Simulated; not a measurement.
# Zn2Al4O8, r2SCAN: a self-consistent calculation at fixed positions

Program: an electronic-structure code (development build), plane waves with its own PAW datasets. The cell is a known structure type with other elements put in, at an estimated volume, with no exact symmetry. It was generated, and needn't be a real material.

## Input

Lengths are in Å, energies in eV and positions fractional. Keys for the starting density, mixing and convergence are left out.

```yaml
crystal:
  lattice:
    - [-0.00956693, 4.0366155, 4.07706403]
    - [4.10086245, -0.02594864, 4.09344475]
    - [4.09490421, 4.04703995, -0.01999138]
  atoms:
    - { symbol: Zn, position: [0.135215, 0.118625, 0.128311] }
    - { symbol: Zn, position: [0.866917, 0.878555, 0.877774] }
    - { symbol: Al, position: [0.487757, 0.507003, 0.504217] }
    - { symbol: Al, position: [0.998946, 0.498579, 0.498404] }
    - { symbol: Al, position: [0.494974, 0.506494, 0.001533] }
    - { symbol: Al, position: [0.495275, 0.001007, 0.499602] }
    - { symbol: O, position: [0.265422, 0.264651, 0.264907] }
    - { symbol: O, position: [0.290246, 0.740842, 0.732226] }
    - { symbol: O, position: [0.259938, 0.265638, 0.704614] }
    - { symbol: O, position: [0.732346, 0.289459, 0.742438] }
    - { symbol: O, position: [0.712471, 0.268078, 0.256732] }
    - { symbol: O, position: [0.741442, 0.734889, 0.729881] }
    - { symbol: O, position: [0.259421, 0.698644, 0.265342] }
    - { symbol: O, position: [0.739621, 0.745247, 0.282463] }
kpoints:
  mp_grid: { grid: [4, 4, 4], shift: [0.5, 0.0, 0.5] }
magnetization:
  spin_polarized: false
scf:
  occupations: { method: fermi_dirac }
  lower_state_search: "off"
hamiltonian:
  pseudopotentials: { kind: paw }
  xc: r2scan
basis:
  ecutwfc: 500
```

## Result

- Free energy: -13381.1008 eV per cell, -955.7929 eV per atom (its zero depends on the PAW datasets)
- Energy extrapolated to zero smearing: -13381.1008 eV per cell
- Valence electrons: 84
- k-points at the start of the run: 32
- Spin: not polarised

Electrons near each atom are the smooth valence density's integral over a sphere (radii in Å: Zn 1.40, Al 1.40, O 0.95). The spheres may overlap, only waves up to 11 Å⁻¹ are summed, and the values aren't ionic charges.

| Atom | Electrons |
|---|---|
| Zn 1 | 11.74 |
| Zn 2 | 11.90 |
| Al 3 | 3.48 |
| Al 4 | 3.73 |
| Al 5 | 3.65 |
| Al 6 | 3.61 |
| O 7 | 5.90 |
| O 8 | 5.89 |
| O 9 | 5.88 |
| O 10 | 5.86 |
| O 11 | 5.85 |
| O 12 | 5.87 |
| O 13 | 5.91 |
| O 14 | 5.87 |

Long-wave Fourier components of the smooth valence density, as the integral over the cell of the density times exp(-iG·r), in electrons:

| h k l | d, Å | Re | Im |
|---|---|---|---|
| 0 1 0 | 4.735 | 6.14 | 0.12 |
| 0 0 1 | 4.725 | 5.93 | -0.41 |
| 1 0 0 | 4.709 | 5.52 | -0.19 |
| 1 1 1 | 4.694 | -5.25 | 0.31 |
| 0 1 1 | 4.103 | 0.50 | -0.06 |
| 1 1 0 | 4.095 | -0.63 | 0.82 |
| 1 0 1 | 4.055 | -1.14 | 0.83 |
| 1 0 -1 | 2.900 | 17.4 | 1.07 |
| 1 2 1 | 2.897 | -17.9 | 1.26 |
| 0 1 -1 | 2.894 | 17.5 | -0.11 |
| 1 -1 0 | 2.889 | 17.5 | -0.15 |
| 1 1 2 | 2.878 | -17.7 | 0.63 |
| 2 1 1 | 2.869 | -17.4 | -0.56 |
| 0 2 1 | 2.475 | -8.86 | -0.21 |

This state isn't known to be the ground state.
